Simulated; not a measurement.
# Pb2Cl2H4, PBE: a self-consistent calculation at fixed positions

Program: an electronic-structure code (development build), plane waves with its own PAW datasets. The cell is a known structure type with other elements put in, then strained and with its atoms displaced. It was generated, and needn't be a real material.

## Input

Lengths are in Å, energies in eV and positions fractional. Keys for the starting density, mixing and convergence are left out.

```yaml
crystal:
  lattice:
    - [-0.012367, 3.917479, -0.006605]
    - [5.289554, -1.975511, 0.003472]
    - [-2.069957, 1.975894, -6.258262]
  atoms:
    - { symbol: Pb, position: [0.187401, 0.095795, 0.749721] }
    - { symbol: Pb, position: [0.828526, 0.904305, 0.240673] }
    - { symbol: Cl, position: [0.431263, 0.668258, 0.805925] }
    - { symbol: Cl, position: [0.56718, 0.307228, 0.186997] }
    - { symbol: H, position: [0.202325, 0.809863, 0.415381] }
    - { symbol: H, position: [0.794163, 0.19113, 0.583436] }
    - { symbol: H, position: [0.092472, 0.631245, 0.416088] }
    - { symbol: H, position: [0.901749, 0.374614, 0.579328] }
kpoints:
  mp_grid: { grid: [5, 4, 3], shift: [0.5, 0.0, 0.5] }
magnetization:
  spin_polarized: false
scf:
  occupations: { method: fermi_dirac }
  lower_state_search: "off"
hamiltonian:
  pseudopotentials: { kind: paw }
  xc: pbe
basis:
  ecutwfc: 420
```

## Result

- Free energy: -26035.1070 eV per cell, -3254.3884 eV per atom (its zero depends on the PAW datasets)
- Energy extrapolated to zero smearing: -26035.0663 eV per cell
- Valence electrons: 46
- k-points at the start of the run: 31
- Spin: not polarised

Electrons near each atom are the smooth valence density's integral over a sphere (radii in Å: Pb 1.40, Cl 1.28, H 0.66). The spheres may overlap, only waves up to 11 Å⁻¹ are summed, and the values aren't ionic charges.

| Atom | Electrons |
|---|---|
| Pb 1 | 11.85 |
| Pb 2 | 11.84 |
| Cl 3 | 6.17 |
| Cl 4 | 6.17 |
| H 5 | 0.69 |
| H 6 | 0.67 |
| H 7 | 0.64 |
| H 8 | 0.62 |

Long-wave Fourier components of the smooth valence density, as its integral over the cell times exp(-iG·r), in electrons:

| h k l | d, Å | Re | Im |
|---|---|---|---|
| 0 0 1 | 6.255 | 1.91 | 0.11 |
| 0 1 0 | 5.017 | 12.5 | -0.35 |
| 0 1 -1 | 4.698 | -4.74 | 0.74 |
| 1 -1 1 | 3.625 | 2.73 | 0.29 |
| 1 0 0 | 3.607 | 1.14 | -0.39 |
| 0 1 1 | 3.425 | 3.21 | -0.52 |
| 1 -1 0 | 3.403 | 12.0 | -0.79 |
| 1 0 1 | 3.398 | 13.2 | -0.35 |
| 0 1 -2 | 3.131 | -4.55 | 1.00 |
| 0 0 2 | 3.127 | -19.4 | -1.13 |
| 1 -1 2 | 2.924 | -17.0 | -0.02 |
| 1 0 -1 | 2.908 | -17.8 | 1.10 |
| 0 2 -1 | 2.630 | -16.3 | -0.41 |
| 1 -2 1 | 2.626 | 4.61 | -0.50 |

This state isn't known to be the ground state.
